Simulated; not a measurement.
# Cs2Ni2Cl6, PBE with spin-orbit coupling: a self-consistent calculation at fixed positions

Program: an electronic-structure code (development build), plane waves with its own PAW datasets. The cell matches entry 1562945 of the Crystallography Open Database, at 1.026 times its volume per atom.

## Input

Lengths are in Å, energies in eV and positions fractional. Keys for the starting density, mixing and convergence are left out.

```yaml
crystal:
  lattice:
    - [3.590106, 6.218244, 0.0]
    - [-3.590106, 6.218244, 0.0]
    - [0.0, 0.0, 5.959722]
  atoms:
    - { symbol: Cs, position: [0.3333, 0.3334, 0.75] }
    - { symbol: Cs, position: [0.6666, 0.6667, 0.25] }
    - { symbol: Ni, position: [0.0, 0.0, 0.0] }
    - { symbol: Ni, position: [0.0, 0.0, 0.5] }
    - { symbol: Cl, position: [0.15432, 0.15432, 0.25] }
    - { symbol: Cl, position: [0.84568, 0.30864, 0.75] }
    - { symbol: Cl, position: [0.69136, 0.15432, 0.25] }
    - { symbol: Cl, position: [0.84568, 0.84568, 0.75] }
    - { symbol: Cl, position: [0.15432, 0.69136, 0.25] }
    - { symbol: Cl, position: [0.30864, 0.84568, 0.75] }
kpoints:
  mp_grid: { grid: [3, 3, 3], shift: [0.0, 0.0, 0.0] }
magnetization:
  noncollinear: true
  spin_orbit: true
scf:
  occupations: { method: fermi_dirac }
hamiltonian:
  pseudopotentials: { kind: paw_fr }
  xc: pbe
basis:
  ecutwfc: 420
```

## Result

- Free energy: -29518.1612 eV per cell, -2951.8161 eV per atom (its zero depends on the PAW datasets)
- Energy extrapolated to zero smearing: -29517.9499 eV per cell
- Valence electrons: 96
- k-points at the start of the run: 8
- Spin: spinor wavefunctions, with every site's spin moment under 0.01 μB

Electrons near each atom are the smooth valence density's integral over a sphere (radii in Å: Cs 1.40, Ni 1.38, Cl 1.28). The spheres may overlap, only waves up to 11 Å⁻¹ are summed, and the values aren't ionic charges.

| Atom | Electrons |
|---|---|
| Cs 1 | 6.71 |
| Cs 2 | 6.71 |
| Ni 3 | 17.36 |
| Ni 4 | 17.36 |
| Cl 5 | 6.21 |
| Cl 6 | 6.21 |
| Cl 7 | 6.21 |
| Cl 8 | 6.21 |
| Cl 9 | 6.21 |
| Cl 10 | 6.21 |

Long-wave Fourier components of the smooth valence density, as its integral over the cell times exp(-iG·r), in electrons:

| h k l | d, Å | Re | Im |
|---|---|---|---|
| 0 1 0 | 6.218 | 35.8 | 0.00 |
| 1 0 0 | 6.218 | 35.8 | 0.00 |
| 1 1 0 | 6.218 | 35.8 | 0.00 |
| 0 1 1 | 4.303 | 1.55 | 0.00 |
| 0 1 -1 | 4.303 | -1.55 | 0.00 |
| 1 0 1 | 4.303 | 1.55 | 0.00 |
| 1 0 -1 | 4.303 | -1.55 | 0.00 |
| 1 1 1 | 4.303 | -1.56 | 0.00 |
| 1 1 -1 | 4.303 | 1.56 | 0.00 |
| 1 -1 0 | 3.590 | 28.8 | 0.01 |
| 1 2 0 | 3.590 | 28.8 | 0.00 |
| 2 1 0 | 3.590 | 28.8 | 0.00 |
| 0 2 0 | 3.109 | 13.5 | 0.00 |
| 2 0 0 | 3.109 | 13.5 | 0.00 |

This state isn't known to be the ground state.
